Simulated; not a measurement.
# Tl3Lu, PBE: a self-consistent calculation at fixed positions

Program: an electronic-structure code (development build), plane waves with its own PAW datasets. The cell is strained, with displaced atoms. It was generated, and needn't be a real material.

## Input

Lengths are in Å, energies in eV and positions fractional. Keys for the starting density, mixing and convergence are left out.

```yaml
crystal:
  lattice:
    - [4.549286, 0.028478, -0.099227]
    - [0.028478, 4.667004, 0.005913]
    - [-0.099227, 0.005913, 4.630937]
  atoms:
    - { symbol: Tl, position: [0.985799, 0.443153, 0.505467] }
    - { symbol: Tl, position: [0.537226, 0.973703, 0.522008] }
    - { symbol: Tl, position: [0.482184, 0.511026, 0.037296] }
    - { symbol: Lu, position: [0.029697, 0.024315, 0.982326] }
kpoints:
  mp_grid: { grid: [4, 4, 4], shift: [0.0, 0.5, 0.0] }
magnetization:
  spin_polarized: false
scf:
  occupations: { method: fermi_dirac }
  lower_state_search: "off"
hamiltonian:
  pseudopotentials: { kind: paw }
  xc: pbe
basis:
  ecutwfc: 420
```

## Result

- Free energy: -49064.8810 eV per cell, -12266.2202 eV per atom (its zero depends on the PAW datasets)
- Energy extrapolated to zero smearing: -49064.8502 eV per cell
- Valence electrons: 64
- k-points at the start of the run: 32
- Spin: not polarised

Electrons near each atom are the smooth valence density's integral over a sphere (radii in Å: Tl 1.40, Lu 1.40). The spheres may overlap, only waves up to 11 Å⁻¹ are summed, and the values aren't ionic charges.

| Atom | Electrons |
|---|---|
| Tl 1 | 11.42 |
| Tl 2 | 11.40 |
| Tl 3 | 11.40 |
| Lu 4 | 22.85 |

Long-wave Fourier components of the smooth valence density, as its integral over the cell times exp(-iG·r), in electrons:

| h k l | d, Å | Re | Im |
|---|---|---|---|
| 0 1 0 | 4.667 | 11.3 | -4.32 |
| 0 0 1 | 4.628 | 10.8 | 1.74 |
| 1 0 0 | 4.546 | 10.9 | -1.84 |
| 1 0 -1 | 3.315 | 10.1 | -9.59 |
| 0 1 1 | 3.291 | 10.3 | 3.71 |
| 0 1 -1 | 3.281 | 9.61 | -5.34 |
| 1 1 0 | 3.277 | 10.1 | -8.43 |
| 1 -1 0 | 3.236 | 11.1 | 5.65 |
| 1 0 1 | 3.175 | 9.77 | -3.49 |
| 1 1 -1 | 2.712 | 31.9 | -2.09 |
| 1 -1 -1 | 2.694 | 33.2 | -2.83 |
| 1 1 1 | 2.638 | 32.3 | -3.55 |
| 1 -1 1 | 2.612 | 32.0 | -3.80 |
| 0 2 0 | 2.333 | 27.1 | -0.17 |

This state isn't known to be the ground state.
